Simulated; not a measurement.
# Nb4Cr4N4, a composed functional: a self-consistent calculation at fixed positions

Program: an electronic-structure code (development build), plane waves with its own PAW datasets. The cell is strained, with displaced atoms. It was generated, and needn't be a real material.

## Input

Lengths are in Å, energies in eV and positions fractional. Keys for the starting density, mixing and convergence are left out.

```yaml
crystal:
  lattice:
    - [4.14897, 0.011195, 0.023289]
    - [0.011195, 4.189061, -8.4e-05]
    - [0.04002, -0.000145, 7.107897]
  atoms:
    - { symbol: Nb, position: [0.012413, 0.492344, 0.681109] }
    - { symbol: Nb, position: [0.517952, 0.985291, 0.672491] }
    - { symbol: Nb, position: [0.9956, 0.990959, 0.319746] }
    - { symbol: Nb, position: [0.495337, 0.495527, 0.326613] }
    - { symbol: Cr, position: [0.001907, 0.998114, 0.916443] }
    - { symbol: Cr, position: [0.484617, 0.497389, 0.917712] }
    - { symbol: Cr, position: [0.001563, 0.522619, 0.095126] }
    - { symbol: Cr, position: [0.501147, 0.007882, 0.094477] }
    - { symbol: "N", position: [0.993041, 0.00702, 0.622788] }
    - { symbol: "N", position: [0.498568, 0.50185, 0.63893] }
    - { symbol: "N", position: [0.997162, 0.49979, 0.369641] }
    - { symbol: "N", position: [0.499739, 0.983924, 0.383563] }
kpoints:
  mp_grid: { grid: [4, 4, 3], shift: [0.0, 0.5, 0.5] }
magnetization:
  spin_polarized: false
scf:
  occupations: { method: fermi_dirac }
  lower_state_search: "off"
hamiltonian:
  pseudopotentials: { kind: paw }
  xc: { exchange: { b88: 0.25, rpbe: 0.75 }, correlation: lda }
basis:
  ecutwfc: 420
```

## Result

- Free energy: -33629.8743 eV per cell, -2802.4895 eV per atom (its zero depends on the PAW datasets)
- Energy extrapolated to zero smearing: -33629.8015 eV per cell
- Valence electrons: 128
- k-points at the start of the run: 24
- Spin: not polarised

Electrons near each atom are the smooth valence density's integral over a sphere (radii in Å: Nb 1.40, Cr 1.40, N 1.02). The spheres may overlap, only waves up to 11 Å⁻¹ are summed, and the values aren't ionic charges.

| Atom | Electrons |
|---|---|
| Nb 1 | 12.06 |
| Nb 2 | 12.18 |
| Nb 3 | 12.12 |
| Nb 4 | 12.07 |
| Cr 5 | 14.10 |
| Cr 6 | 14.20 |
| Cr 7 | 14.31 |
| Cr 8 | 14.17 |
| N 9 | 5.28 |
| N 10 | 5.32 |
| N 11 | 5.31 |
| N 12 | 5.30 |

Long-wave Fourier components of the smooth valence density, as the integral over the cell of the density times exp(-iG·r), in electrons:

| h k l | d, Å | Re | Im |
|---|---|---|---|
| 0 0 1 | 7.108 | 10.8 | -1.34 |
| 0 1 0 | 4.189 | 0.04 | 1.95 |
| 1 0 0 | 4.149 | 0.10 | -0.75 |
| 0 1 -1 | 3.609 | -1.35 | 0.62 |
| 0 1 1 | 3.609 | 0.31 | -0.03 |
| 1 0 1 | 3.601 | 0.89 | -1.71 |
| 1 0 -1 | 3.566 | 0.35 | -0.92 |
| 0 0 2 | 3.554 | -1.54 | -1.37 |
| 1 1 0 | 2.956 | 0.05 | 3.92 |
| 1 -1 0 | 2.940 | 0.26 | 1.59 |
| 1 1 1 | 2.737 | 1.76 | 7.92 |
| 1 -1 1 | 2.724 | -2.31 | 3.76 |
| 1 1 -1 | 2.721 | 0.15 | -3.54 |
| 1 0 2 | 2.714 | 0.06 | -0.45 |

This state isn't known to be the ground state. Spin polarisation was switched off, and a magnetic state may lie much lower.
